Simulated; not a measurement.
# CBH4, B3LYP: a self-consistent calculation at fixed positions

Program: an electronic-structure code (development build), plane waves with its own PAW datasets. The system is an isolated atom, molecule or cluster in a periodic box.

## Input

Lengths are in Å, energies in eV and positions fractional. Keys for the starting density, mixing and convergence are left out.

```yaml
crystal:
  lattice:
    - [11.968624, 0.0, 0.0]
    - [0.0, 11.772649, 0.0]
    - [0.0, 0.0, 10.336072]
  atoms:
    - { symbol: C, position: [0.410865358, 0.465033323, 0.484367371], spin: 1.0 }
    - { symbol: B, position: [0.537385179, 0.509232799, 0.479427611] }
    - { symbol: H, position: [0.392086688, 0.437983523, 0.578739835] }
    - { symbol: H, position: [0.398340695, 0.395793853, 0.421260165] }
    - { symbol: H, position: [0.607913312, 0.445501523, 0.473776291] }
    - { symbol: H, position: [0.556203073, 0.604206147, 0.476568965] }
kpoints:
  mp_grid: { grid: [1, 1, 1], shift: [0, 0, 0] }
magnetization:
  spin_polarized: true
scf:
  occupations: { method: fermi_dirac }
hamiltonian:
  pseudopotentials: { kind: paw }
  xc: b3lyp
basis:
  ecutwfc: 420
```

## Result

- Free energy: -471.1369 eV per cell, -78.5228 eV per atom (its zero depends on the PAW datasets)
- Valence electrons: 11
- k-points at the start of the run: 1
- Spin: collinear
- Total spin moment of the cell: about 1.0 μB

Electrons near each atom are the smooth valence density's integral over a sphere (radii in Å: C 1.06, B 1.15, H 0.66). The spheres may overlap, only waves up to 11 Å⁻¹ are summed, and the values aren't ionic charges. The spin moments are the program's own, from other spheres that don't overlap.

| Atom | Electrons | Spin moment, μB |
|---|---|---|
| C 1 | 4.24 | 0.16 |
| B 2 | 3.35 | 0.00 |
| H 3 | 0.91 | 0.00 |
| H 4 | 0.91 | 0.01 |
| H 5 | 0.85 | 0.02 |
| H 6 | 0.84 | 0.01 |

Long-wave Fourier components of the smooth valence density, as its integral over the cell times exp(-iG·r), in electrons:

| h k l | d, Å | Re | Im |
|---|---|---|---|
| 1 0 0 | 11.969 | -9.21 | -1.64 |
| 0 1 0 | 11.773 | -9.95 | -1.32 |
| 0 0 1 | 10.336 | -10.2 | -1.06 |
| 1 1 0 | 8.393 | 7.33 | 2.45 |
| 1 -1 0 | 8.393 | 9.34 | 0.56 |
| 1 0 1 | 7.823 | 8.62 | 2.37 |
| 1 0 -1 | 7.823 | 8.55 | 0.54 |
| 0 1 1 | 7.767 | 9.15 | 2.09 |
| 0 1 -1 | 7.767 | 9.38 | 0.24 |
| 1 1 1 | 6.516 | -6.84 | -2.87 |
| 1 1 -1 | 6.516 | -6.90 | -1.46 |
| 1 -1 1 | 6.516 | -8.83 | -1.39 |
| 1 -1 -1 | 6.516 | -8.55 | 0.38 |
| 2 0 0 | 5.984 | 4.92 | 2.30 |

This state isn't known to be the ground state.
